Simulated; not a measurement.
# NiNb2O2, r2SCAN: a self-consistent calculation at fixed positions

Program: an electronic-structure code (development build), plane waves with its own PAW datasets. The cell is a slab in vacuum. It was generated, and needn't be a real material.

## Input

Lengths are in Å, energies in eV and positions fractional. Keys for the starting density, mixing and convergence are left out.

```yaml
crystal:
  lattice:
    - [4.496892, 0.0, 0.0]
    - [1.285293, 4.370629, 0.0]
    - [0.0, 0.0, 13.36004]
  atoms:
    - { symbol: Ni, position: [0.102102, 0.927993, 0.059696] }
    - { symbol: Nb, position: [0.918939, 0.488386, 0.148092] }
    - { symbol: Nb, position: [0.492018, 0.058105, 0.159359] }
    - { symbol: O, position: [0.755897, 0.247582, 0.056541] }
    - { symbol: O, position: [0.487922, 0.464875, 0.100611] }
kpoints:
  mp_grid: { grid: [4, 4, 1], shift: [0.5, 0.5, 0.0] }
magnetization:
  spin_polarized: false
scf:
  occupations: { method: fermi_dirac }
  lower_state_search: "off"
hamiltonian:
  pseudopotentials: { kind: paw }
  xc: r2scan
basis:
  ecutwfc: 500
```

## Result

- Free energy: -16099.7319 eV per cell, -3219.9464 eV per atom (its zero depends on the PAW datasets)
- Energy extrapolated to zero smearing: -16099.6545 eV per cell
- Valence electrons: 56
- k-points at the start of the run: 8
- Spin: not polarised

Electrons near each atom are the smooth valence density's integral over a sphere (radii in Å: Ni 1.38, Nb 1.40, O 0.95). The spheres may overlap, only waves up to 11 Å⁻¹ are summed, and the values aren't ionic charges.

| Atom | Electrons |
|---|---|
| Ni 1 | 17.96 |
| Nb 2 | 11.63 |
| Nb 3 | 11.49 |
| O 4 | 5.94 |
| O 5 | 5.84 |

Long-wave Fourier components of the smooth valence density, as its integral over the cell times exp(-iG·r), in electrons:

| h k l | d, Å | Re | Im |
|---|---|---|---|
| 0 0 1 | 13.360 | 40.9 | -32.6 |
| 0 0 2 | 6.680 | 10.5 | -41.3 |
| 0 0 3 | 4.453 | -10.5 | -28.2 |
| 0 1 0 | 4.371 | 8.51 | -3.44 |
| 1 0 0 | 4.314 | 6.44 | -0.57 |
| 0 1 1 | 4.154 | 5.03 | -3.59 |
| 0 1 -1 | 4.154 | 11.3 | 0.60 |
| 1 0 1 | 4.106 | 8.63 | -2.28 |
| 1 0 -1 | 4.106 | 6.15 | -1.36 |
| 0 1 2 | 3.657 | 4.61 | -1.76 |
| 0 1 -2 | 3.657 | 10.4 | 6.08 |
| 1 0 2 | 3.624 | 8.65 | -7.09 |
| 1 0 -2 | 3.624 | 8.51 | -0.78 |
| 1 1 0 | 3.624 | 9.38 | -3.48 |

This state isn't known to be the ground state.
